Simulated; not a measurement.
# Pd3Gd3Mn3, a composed functional: a self-consistent calculation at fixed positions

Program: an electronic-structure code (development build), plane waves with its own PAW datasets. The cell is a known structure type with other elements put in, at an estimated volume. It was generated, and needn't be a real material.

## Input

Lengths are in Å, energies in eV and positions fractional. Keys for the starting density, mixing and convergence are left out.

```yaml
crystal:
  lattice:
    - [7.44378793, 0.0, 0.0]
    - [-3.72189396, 6.44651286, 0.0]
    - [0.0, 0.0, 4.01017858]
  atoms:
    - { symbol: Pd, position: [0.3333, 0.6667, 0.5] }
    - { symbol: Pd, position: [0.6667, 0.3333, 0.5] }
    - { symbol: Gd, position: [0.41365, 0.0, 0.0] }
    - { symbol: Gd, position: [0.58635, 0.58635, 0.0] }
    - { symbol: Gd, position: [0.0, 0.41365, 0.0] }
    - { symbol: Pd, position: [0.0, 0.0, 0.0] }
    - { symbol: Mn, position: [0.7574, 0.0, 0.5] }
    - { symbol: Mn, position: [0.2426, 0.2426, 0.5] }
    - { symbol: Mn, position: [0.0, 0.7574, 0.5] }
kpoints:
  mp_grid: { grid: [3, 3, 5], shift: [0.0, 0.0, 0.0] }
magnetization:
  spin_polarized: false
scf:
  occupations: { method: fermi_dirac, width: 0.0471 }
  lower_state_search: "off"
hamiltonian:
  pseudopotentials: { kind: paw }
  xc: { exchange: { slater: 0.86, rpw86: 0.14 }, correlation: pbe }
basis:
  ecutwfc: 420
```

## Result

- Free energy: -59240.5916 eV per cell, -6582.2880 eV per atom (its zero depends on the PAW datasets)
- Energy extrapolated to zero smearing: -59240.1228 eV per cell
- Valence electrons: 153
- k-points at the start of the run: 12
- Spin: not polarised

Electrons near each atom are the smooth valence density's integral over a sphere (radii in Å: Pd 1.40, Gd 1.40, Mn 1.40). The spheres may overlap, only waves up to 11 Å⁻¹ are summed, and the values aren't ionic charges.

| Atom | Electrons |
|---|---|
| Pd 1 | 17.23 |
| Pd 2 | 17.23 |
| Gd 3 | 15.79 |
| Gd 4 | 15.79 |
| Gd 5 | 15.79 |
| Pd 6 | 17.25 |
| Mn 7 | 14.08 |
| Mn 8 | 14.08 |
| Mn 9 | 14.08 |

Long-wave Fourier components of the smooth valence density, as its integral over the cell times exp(-iG·r), in electrons:

| h k l | d, Å | Re | Im |
|---|---|---|---|
| 0 1 0 | 6.447 | 3.85 | 0.00 |
| 1 0 0 | 6.447 | 3.85 | 0.00 |
| 1 -1 0 | 6.447 | 3.83 | 0.00 |
| 0 0 1 | 4.010 | -11.4 | 0.00 |
| 1 1 0 | 3.722 | 14.4 | -1.50 |
| 1 -2 0 | 3.722 | 14.4 | -1.50 |
| 2 -1 0 | 3.722 | 14.4 | 1.50 |
| 0 1 1 | 3.405 | 5.04 | 0.00 |
| 0 1 -1 | 3.405 | 5.04 | 0.00 |
| 1 0 1 | 3.405 | 5.04 | 0.00 |
| 1 0 -1 | 3.405 | 5.04 | 0.00 |
| 1 -1 1 | 3.405 | 5.06 | 0.00 |
| 1 -1 -1 | 3.405 | 5.06 | 0.00 |
| 0 2 0 | 3.223 | 10.8 | 0.00 |

This state isn't known to be the ground state.
